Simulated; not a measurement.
# Zn2Na2O6B2, r2SCAN: a self-consistent calculation at fixed positions

Program: an electronic-structure code (development build), plane waves with its own PAW datasets. The cell is a known structure type with other elements put in, then strained and with its atoms displaced. It was generated, and needn't be a real material.

## Input

Lengths are in Å, energies in eV and positions fractional. Keys for the starting density, mixing and convergence are left out.

```yaml
crystal:
  lattice:
    - [5.037873, -0.112066, 0.104033]
    - [2.617303, -4.405566, 0.08424]
    - [0.822608, 0.019091, -5.52324]
  atoms:
    - { symbol: Zn, position: [0.999259, 0.007278, 0.98891] }
    - { symbol: Zn, position: [0.008525, 0.969844, 0.50832] }
    - { symbol: Na, position: [0.337215, 0.319443, 0.751935] }
    - { symbol: Na, position: [0.663084, 0.671215, 0.26992] }
    - { symbol: O, position: [0.818788, 0.830138, 0.785742] }
    - { symbol: O, position: [0.370294, 0.827504, 0.710528] }
    - { symbol: O, position: [0.188075, 0.164745, 0.205765] }
    - { symbol: O, position: [0.644502, 0.169836, 0.292857] }
    - { symbol: O, position: [0.813738, 0.36678, 0.749296] }
    - { symbol: O, position: [0.18327, 0.646235, 0.262388] }
    - { symbol: B, position: [0.660639, 0.660787, 0.761204] }
    - { symbol: B, position: [0.341332, 0.35859, 0.240782] }
kpoints:
  mp_grid: { grid: [4, 4, 3], shift: [0.0, 0.5, 0.5] }
magnetization:
  spin_polarized: false
scf:
  occupations: { method: fermi_dirac, width: 0.0112 }
  lower_state_search: "off"
hamiltonian:
  pseudopotentials: { kind: paw }
  xc: r2scan
basis:
  ecutwfc: 500
```

## Result

- Free energy: -13361.2788 eV per cell, -1113.4399 eV per atom (its zero depends on the PAW datasets)
- Energy extrapolated to zero smearing: -13361.2788 eV per cell
- Valence electrons: 84
- k-points at the start of the run: 24
- Spin: not polarised

Electrons near each atom are the smooth valence density's integral over a sphere (radii in Å: Zn 1.40, Na 1.40, O 0.95, B 1.15). The spheres may overlap, only waves up to 11 Å⁻¹ are summed, and the values aren't ionic charges.

| Atom | Electrons |
|---|---|
| Zn 1 | 11.57 |
| Zn 2 | 11.70 |
| Na 3 | 8.36 |
| Na 4 | 8.33 |
| O 5 | 5.87 |
| O 6 | 6.01 |
| O 7 | 5.77 |
| O 8 | 5.93 |
| O 9 | 6.02 |
| O 10 | 6.05 |
| B 11 | 5.78 |
| B 12 | 5.34 |

Long-wave Fourier components of the smooth valence density, as its integral over the cell times exp(-iG·r), in electrons:

| h k l | d, Å | Re | Im |
|---|---|---|---|
| 0 0 1 | 5.539 | -1.17 | 1.43 |
| 1 1 0 | 4.420 | 12.4 | 0.47 |
| 0 1 0 | 4.346 | 14.2 | 1.66 |
| 1 0 0 | 4.246 | 11.3 | -0.18 |
| 1 1 1 | 3.648 | -1.40 | -1.41 |
| 1 0 1 | 3.573 | 1.82 | 0.49 |
| 0 1 -1 | 3.441 | -0.33 | -4.42 |
| 0 1 1 | 3.397 | 1.81 | -2.26 |
| 1 1 -1 | 3.289 | -2.68 | -1.28 |
| 1 0 -1 | 3.197 | 3.37 | -1.19 |
| 0 0 2 | 2.769 | -22.6 | 2.46 |
| 1 2 0 | 2.558 | 20.8 | 2.57 |
| 2 1 0 | 2.497 | 21.6 | 1.26 |
| 1 1 2 | 2.467 | 14.3 | 0.94 |

This state isn't known to be the ground state.
